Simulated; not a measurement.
# NClSr2, r2SCAN: a self-consistent calculation at fixed positions

Program: an electronic-structure code (development build), plane waves with its own PAW datasets. The cell is a slab in vacuum. It was generated, and needn't be a real material.

## Input

Lengths are in Å, energies in eV and positions fractional. Keys for the starting density, mixing and convergence are left out.

```yaml
crystal:
  lattice:
    - [7.351036, 0.0, 0.0]
    - [-0.966193, 6.471356, 0.0]
    - [0.0, 0.0, 17.95730066]
  atoms:
    - { symbol: "N", position: [0.536414, 0.349074, 0.5043262] }
    - { symbol: Cl, position: [0.096673, 0.60216, 0.52665492] }
    - { symbol: Sr, position: [0.333567, 0.987152, 0.51962388] }
    - { symbol: Sr, position: [0.72902, 0.693952, 0.47334509] }
kpoints:
  mp_grid: { grid: [3, 3, 1], shift: [0.5, 0.5, 0.0] }
magnetization:
  spin_polarized: false
scf:
  occupations: { method: fermi_dirac }
  lower_state_search: "off"
hamiltonian:
  pseudopotentials: { kind: paw }
  xc: r2scan
efield:
  axis: 3
  dipole_correction: true
  amplitude: 0.02
basis:
  ecutwfc: 500
```

## Result

- Free energy: -8578.0434 eV per cell, -2144.5108 eV per atom (its zero depends on the PAW datasets)
- Energy extrapolated to zero smearing: -8577.9592 eV per cell
- Valence electrons: 32
- k-points at the start of the run: 5
- Spin: not polarised

Electrons near each atom are the smooth valence density's integral over a sphere (radii in Å: N 1.02, Cl 1.28, Sr 1.40). The spheres may overlap, only waves up to 11 Å⁻¹ are summed, and the values aren't ionic charges.

| Atom | Electrons |
|---|---|
| N 1 | 4.40 |
| Cl 2 | 6.21 |
| Sr 3 | 7.96 |
| Sr 4 | 7.98 |

Long-wave Fourier components of the smooth valence density, as the integral over the cell of the density times exp(-iG·r), in electrons:

| h k l | d, Å | Re | Im |
|---|---|---|---|
| 0 0 1 | 17.957 | -31.0 | 0.89 |
| 0 0 2 | 8.979 | 28.2 | -1.71 |
| 1 0 0 | 7.270 | -5.01 | -1.37 |
| 1 0 1 | 6.739 | 7.58 | 1.85 |
| 1 0 -1 | 6.739 | 2.30 | 0.86 |
| 0 1 0 | 6.471 | -3.06 | 7.37 |
| 0 1 1 | 6.088 | 3.49 | -6.70 |
| 0 1 -1 | 6.088 | 2.41 | -7.46 |
| 0 0 3 | 5.986 | -24.2 | 2.35 |
| 1 0 2 | 5.650 | -9.69 | -2.17 |
| 1 0 -2 | 5.650 | 0.20 | -0.43 |
| 0 1 2 | 5.250 | -3.66 | 5.50 |
| 0 1 -2 | 5.250 | -1.59 | 7.02 |
| 1 -1 0 | 5.233 | -1.24 | -12.0 |

This state isn't known to be the ground state.
